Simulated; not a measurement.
# B3SiGd2, r2SCAN: a self-consistent calculation at fixed positions

Program: an electronic-structure code (development build), plane waves with its own PAW datasets. The cell is a crystal's, with a point defect. It was generated, and needn't be a real material.

## Input

Lengths are in Å, energies in eV and positions fractional. Keys for the starting density, mixing and convergence are left out.

```yaml
crystal:
  lattice:
    - [1.740443, 2.995241, -3.948184]
    - [-1.744784, 3.037682, 0.029128]
    - [1.66503, 3.03157, 3.942924]
  atoms:
    - { symbol: B, position: [0.420579, 0.347604, 0.931808] }
    - { symbol: Si, position: [0.941024, 0.329071, 0.432016] }
    - { symbol: B, position: [0.080752, 0.65939, 0.591451] }
    - { symbol: B, position: [0.598066, 0.639809, 0.110111] }
    - { symbol: Gd, position: [0.015088, 0.9608, 0.99939], spin: 7.0 }
    - { symbol: Gd, position: [0.478391, 0.049744, 0.488056], spin: -7.0 }
kpoints:
  mp_grid: { grid: [4, 6, 4], shift: [0.5, 0.5, 0.0] }
magnetization:
  spin_polarized: true
scf:
  occupations: { method: fermi_dirac }
hamiltonian:
  pseudopotentials: { kind: paw }
  xc: r2scan
basis:
  ecutwfc: 500
```

## Result

- Free energy: -19803.5390 eV per cell, -3300.5898 eV per atom (its zero depends on the PAW datasets)
- Energy extrapolated to zero smearing: -19803.5161 eV per cell
- Valence electrons: 49
- k-points at the start of the run: 48
- Spin: collinear
- Total spin moment of the cell: about -0.1 μB

Electrons near each atom are the smooth valence density's integral over a sphere (radii in Å: B 1.15, Si 1.40, Gd 1.40). The spheres may overlap, only waves up to 11 Å⁻¹ are summed, and the values aren't ionic charges. The spin moments are the program's own, from other spheres that don't overlap.

| Atom | Electrons | Spin moment, μB |
|---|---|---|
| B 1 | 2.69 | 0.00 |
| Si 2 | 4.32 | 0.00 |
| B 3 | 3.06 | 0.00 |
| B 4 | 2.85 | 0.00 |
| Gd 5 | 15.95 | 6.99 |
| Gd 6 | 15.95 | -6.99 |

Long-wave Fourier components of the smooth valence density, as its integral over the cell times exp(-iG·r), in electrons:

| h k l | d, Å | Re | Im |
|---|---|---|---|
| 1 0 0 | 4.780 | 0.55 | -3.23 |
| 0 0 1 | 4.726 | -0.32 | -1.32 |
| 1 0 -1 | 3.945 | 17.7 | -0.80 |
| 0 1 1 | 3.222 | -0.25 | 5.15 |
| 1 1 0 | 3.181 | 0.05 | 3.81 |
| 1 1 1 | 3.025 | 18.4 | 0.57 |
| 0 1 0 | 3.013 | 16.9 | -0.51 |
| 1 0 1 | 2.977 | 17.7 | 1.95 |
| 1 -1 -1 | 2.419 | 17.4 | 0.70 |
| 2 0 -1 | 2.416 | 0.21 | -2.98 |
| 0 1 2 | 2.411 | 17.8 | 0.95 |
| 1 0 -2 | 2.395 | -0.32 | -0.75 |
| 2 1 0 | 2.390 | 17.7 | 0.52 |
| 2 0 0 | 2.390 | 17.6 | 0.02 |

This state isn't known to be the ground state.
